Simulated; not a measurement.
# Ga4Cs2As4, a composed functional: a self-consistent calculation at fixed positions

Program: an electronic-structure code (development build), plane waves with its own PAW datasets. The cell is a known structure type with other elements put in, at an estimated volume. It was generated, and needn't be a real material.

## Input

Lengths are in Å, energies in eV and positions fractional. Keys for the starting density, mixing and convergence are left out.

```yaml
crystal:
  lattice:
    - [2.071679, 3.588251, 0.0]
    - [-2.071679, 3.588251, 0.0]
    - [0.0, 0.0, 17.771829]
  atoms:
    - { symbol: Ga, position: [0.33333, 0.33334, 0.1736] }
    - { symbol: Ga, position: [0.66667, 0.66666, 0.6736] }
    - { symbol: Ga, position: [0.33333, 0.33334, 0.3264] }
    - { symbol: Ga, position: [0.66667, 0.66666, 0.8264] }
    - { symbol: Cs, position: [0.0, 0.0, 0.0] }
    - { symbol: Cs, position: [0.0, 0.0, 0.5] }
    - { symbol: As, position: [0.33333, 0.33334, 0.60916] }
    - { symbol: As, position: [0.66667, 0.66666, 0.10916] }
    - { symbol: As, position: [0.33333, 0.33334, 0.89084] }
    - { symbol: As, position: [0.66667, 0.66666, 0.39084] }
kpoints:
  mp_grid: { grid: [3, 3, 1], shift: [0, 0, 0] }
magnetization:
  spin_polarized: false
scf:
  occupations: { method: gaussian, width: 0.0144 }
hamiltonian:
  pseudopotentials: { kind: paw }
  xc:
    exchange: pbe
    correlation: pbe
    exx: { coeff: 0.407, omega: 0.322 }
basis:
  ecutwfc: 420
```

## Result

The hybrid ran on the mesh above. Its free energy and density were then corrected to a 5×5×1 mesh, by adding the change that a PBE run showed between the two meshes.

- Free energy: -45923.5842 eV per cell, -4592.3584 eV per atom (its zero depends on the PAW datasets)
- Valence electrons: 130
- k-points at the start of the run: 3
- Spin: not polarised

Electrons near each atom are the smooth valence density's integral over a sphere (radii in Å: Ga 1.40, Cs 1.40, As 1.40). The spheres may overlap, only waves up to 11 Å⁻¹ are summed, and the values aren't ionic charges.

| Atom | Electrons |
|---|---|
| Ga 1 | 11.80 |
| Ga 2 | 11.80 |
| Ga 3 | 11.80 |
| Ga 4 | 11.80 |
| Cs 5 | 6.81 |
| Cs 6 | 6.81 |
| As 7 | 14.08 |
| As 8 | 14.08 |
| As 9 | 14.08 |
| As 10 | 14.08 |

Long-wave Fourier components of the smooth valence density, as its integral over the cell times exp(-iG·r), in electrons:

| h k l | d, Å | Re | Im |
|---|---|---|---|
| 0 0 2 | 8.886 | -1.49 | 0.00 |
| 0 0 4 | 4.443 | -49.6 | 0.00 |
| 1 1 0 | 3.588 | -34.0 | 0.00 |
| 0 1 0 | 3.588 | -34.0 | 0.00 |
| 1 0 0 | 3.588 | -34.0 | 0.00 |
| 0 1 1 | 3.517 | -5.67 | 0.00 |
| 0 1 -1 | 3.517 | 5.67 | 0.00 |
| 1 0 1 | 3.517 | -5.67 | 0.00 |
| 1 0 -1 | 3.517 | 5.67 | 0.00 |
| 1 1 1 | 3.517 | 5.67 | 0.00 |
| 1 1 -1 | 3.517 | -5.67 | 0.00 |
| 1 1 2 | 3.327 | 13.9 | 0.00 |
| 1 1 -2 | 3.327 | 13.9 | 0.00 |
| 0 1 2 | 3.327 | 13.9 | 0.00 |

This state isn't known to be the ground state.
